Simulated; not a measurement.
# N8Nb2La2, LDA: a self-consistent calculation at fixed positions

Program: an electronic-structure code (development build), plane waves with its own PAW datasets. The cell is a known structure type with other elements put in, at an estimated volume. It was generated, and needn't be a real material.

## Input

Lengths are in Å, energies in eV and positions fractional. Keys for the starting density, mixing and convergence are left out.

```yaml
crystal:
  lattice:
    - [-0.37419003, 0.0, 5.27178828]
    - [5.65217617, 0.0, 0.0]
    - [2.63899307, 5.85224674, 2.63589364]
  atoms:
    - { symbol: "N", position: [0.2738, 0.9335, 0.4178] }
    - { symbol: "N", position: [0.8084, 0.6487, 0.4178] }
    - { symbol: "N", position: [0.7262, 0.0665, 0.5822] }
    - { symbol: "N", position: [0.1916, 0.3513, 0.5822] }
    - { symbol: Nb, position: [0.1453, 0.8953, 0.2094] }
    - { symbol: Nb, position: [0.8547, 0.1047, 0.7906] }
    - { symbol: La, position: [0.6196, 0.3696, 0.2608] }
    - { symbol: La, position: [0.3804, 0.6304, 0.7392] }
    - { symbol: "N", position: [0.0119, 0.1887, 0.0756] }
    - { symbol: "N", position: [0.4125, 0.7357, 0.0756] }
    - { symbol: "N", position: [0.9881, 0.8113, 0.9244] }
    - { symbol: "N", position: [0.5875, 0.2643, 0.9244] }
kpoints:
  mp_grid: { grid: [4, 4, 3], shift: [0.5, 0.5, 0.0] }
magnetization:
  spin_polarized: false
scf:
  occupations: { method: methfessel_paxton, width: 0.0106 }
  lower_state_search: "off"
hamiltonian:
  pseudopotentials: { kind: paw }
  xc: lda
basis:
  ecutwfc: 420
```

## Result

- Free energy: -24026.9076 eV per cell, -2002.2423 eV per atom (its zero depends on the PAW datasets)
- Energy extrapolated to zero smearing: -24026.9077 eV per cell
- Valence electrons: 88
- k-points at the start of the run: 24
- Spin: not polarised

Electrons near each atom are the smooth valence density's integral over a sphere (radii in Å: N 1.02, Nb 1.40, La 1.40). The spheres may overlap, only waves up to 11 Å⁻¹ are summed, and the values aren't ionic charges.

| Atom | Electrons |
|---|---|
| N 1 | 4.73 |
| N 2 | 4.73 |
| N 3 | 4.73 |
| N 4 | 4.73 |
| Nb 5 | 12.60 |
| Nb 6 | 12.60 |
| La 7 | 8.26 |
| La 8 | 8.26 |
| N 9 | 4.74 |
| N 10 | 4.73 |
| N 11 | 4.74 |
| N 12 | 4.73 |

Long-wave Fourier components of the smooth valence density, as its integral over the cell times exp(-iG·r), in electrons:

| h k l | d, Å | Re | Im |
|---|---|---|---|
| 0 0 1 | 5.852 | 4.52 | 0.00 |
| 0 1 0 | 5.079 | 11.0 | 0.00 |
| 0 1 1 | 5.079 | 11.0 | 0.00 |
| 1 0 0 | 4.807 | 4.55 | 0.00 |
| 1 0 1 | 4.807 | -4.54 | 0.00 |
| 1 -1 -1 | 3.299 | 23.9 | 0.00 |
| 1 -1 1 | 3.299 | -23.8 | 0.00 |
| 0 1 2 | 3.208 | -3.47 | 0.00 |
| 0 1 -1 | 3.208 | -3.46 | 0.00 |
| 1 1 0 | 3.140 | 23.9 | 0.00 |
| 1 1 2 | 3.140 | -23.9 | 0.00 |
| 1 0 2 | 3.136 | -9.24 | 0.00 |
| 1 0 -1 | 3.136 | 9.26 | 0.00 |
| 0 0 2 | 2.926 | -4.64 | 0.00 |

This state isn't known to be the ground state.
